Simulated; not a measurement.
# CrB4, PBE: a self-consistent calculation at fixed positions

Program: an electronic-structure code (development build), plane waves with its own PAW datasets. The cell is strained, with displaced atoms. It was generated, and needn't be a real material.

## Input

Lengths are in Å, energies in eV and positions fractional. Keys for the starting density, mixing and convergence are left out.

```yaml
crystal:
  lattice:
    - [-0.025595, -0.011388, 2.903121]
    - [2.403406, -2.776411, 1.441277]
    - [2.438166, 2.784344, -1.483597]
  atoms:
    - { symbol: Cr, position: [0.00464, 0.003681, 0.011445] }
    - { symbol: B, position: [0.352109, 0.841111, 0.539722] }
    - { symbol: B, position: [0.648222, 0.148369, 0.46009] }
    - { symbol: B, position: [0.646961, 0.548383, 0.840264] }
    - { symbol: B, position: [0.338007, 0.462324, 0.145158] }
kpoints:
  mp_grid: { grid: [7, 5, 5], shift: [0.5, 0.0, 0.0] }
magnetization:
  spin_polarized: false
scf:
  occupations: { method: fermi_dirac, width: 0.1221 }
  lower_state_search: "off"
hamiltonian:
  pseudopotentials: { kind: paw }
  xc: pbe
basis:
  ecutwfc: 420
```

## Result

- Free energy: -4002.7541 eV per cell, -800.5508 eV per atom (its zero depends on the PAW datasets)
- Energy extrapolated to zero smearing: -4002.7401 eV per cell
- Valence electrons: 26
- k-points at the start of the run: 88
- Spin: not polarised

Electrons near each atom are the smooth valence density's integral over a sphere (radii in Å: Cr 1.40, B 1.15). The spheres may overlap, only waves up to 11 Å⁻¹ are summed, and the values aren't ionic charges.

| Atom | Electrons |
|---|---|
| Cr 1 | 14.47 |
| B 2 | 3.33 |
| B 3 | 3.25 |
| B 4 | 3.32 |
| B 5 | 3.27 |

Long-wave Fourier components of the smooth valence density, as its integral over the cell times exp(-iG·r), in electrons:

| h k l | d, Å | Re | Im |
|---|---|---|---|
| 0 0 1 | 3.654 | 9.14 | -0.67 |
| 0 1 0 | 3.642 | 9.15 | -0.05 |
| 0 1 -1 | 2.775 | 7.20 | 0.49 |
| 1 1 -1 | 2.580 | 6.05 | 0.18 |
| 1 0 0 | 2.564 | 5.97 | -0.31 |
| 1 0 -1 | 2.509 | 9.74 | 0.38 |
| 1 1 0 | 2.470 | 9.36 | -0.42 |
| 0 1 1 | 2.421 | 5.06 | -0.85 |
| 1 1 -2 | 1.869 | 5.78 | 0.64 |
| 1 -1 0 | 1.853 | 5.77 | 0.04 |
| 1 2 -1 | 1.850 | 5.78 | -0.12 |
| 1 0 1 | 1.841 | 5.72 | -0.68 |
| 0 0 2 | 1.827 | 6.05 | -0.87 |
| 0 2 0 | 1.821 | 6.05 | -0.35 |

This state isn't known to be the ground state.
